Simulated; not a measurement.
# KLuS2, PBE: a self-consistent calculation at fixed positions

Program: an electronic-structure code (development build), plane waves with its own PAW datasets. The cell is a known structure type with other elements put in, at an estimated volume. It was generated, and needn't be a real material.

## Input

Lengths are in Å, energies in eV and positions fractional. Keys for the starting density, mixing and convergence are left out.

```yaml
crystal:
  lattice:
    - [1.972731, 3.416869, 0.0]
    - [-1.972731, 3.416869, 0.0]
    - [-1.972731, 1.138953, 7.200996]
  atoms:
    - { symbol: K, position: [0.0, 0.0, 0.0] }
    - { symbol: Lu, position: [0.5, 0.0, 0.5] }
    - { symbol: S, position: [0.23407, 0.53186, 0.70221] }
    - { symbol: S, position: [0.76593, 0.46814, 0.29779] }
kpoints:
  mp_grid: { grid: [5, 6, 3], shift: [0.5, 0.0, 0.5] }
magnetization:
  spin_polarized: false
scf:
  occupations: { method: fermi_dirac, width: 0.0247 }
  lower_state_search: "off"
hamiltonian:
  pseudopotentials: { kind: paw }
  xc: pbe
basis:
  ecutwfc: 420
```

## Result

- Free energy: -18081.7513 eV per cell, -4520.4378 eV per atom (its zero depends on the PAW datasets)
- Energy extrapolated to zero smearing: -18081.7513 eV per cell
- Valence electrons: 46
- k-points at the start of the run: 46
- Spin: not polarised

Electrons near each atom are the smooth valence density's integral over a sphere (radii in Å: K 1.40, Lu 1.40, S 1.32). The spheres may overlap, only waves up to 11 Å⁻¹ are summed, and the values aren't ionic charges.

| Atom | Electrons |
|---|---|
| K 1 | 7.88 |
| Lu 2 | 22.84 |
| S 3 | 5.43 |
| S 4 | 5.43 |

Long-wave Fourier components of the smooth valence density, as its integral over the cell times exp(-iG·r), in electrons:

| h k l | d, Å | Re | Im |
|---|---|---|---|
| 0 0 1 | 7.201 | -18.2 | 0.00 |
| 0 0 2 | 3.600 | 18.8 | 0.00 |
| 0 1 1 | 3.375 | -12.0 | 0.00 |
| 1 0 0 | 3.375 | -12.0 | 0.00 |
| 1 1 0 | 3.375 | -12.0 | 0.00 |
| 0 1 0 | 3.258 | 17.3 | 0.00 |
| 1 0 -1 | 3.258 | 17.3 | 0.00 |
| 1 1 1 | 3.258 | 17.3 | 0.00 |
| 0 1 2 | 2.888 | 26.3 | 0.00 |
| 1 0 1 | 2.888 | 26.3 | 0.00 |
| 1 1 -1 | 2.888 | 26.3 | 0.00 |
| 1 0 -2 | 2.680 | -9.43 | 0.00 |
| 1 1 2 | 2.680 | -9.43 | 0.00 |
| 0 1 -1 | 2.680 | -9.43 | 0.00 |

This state isn't known to be the ground state.
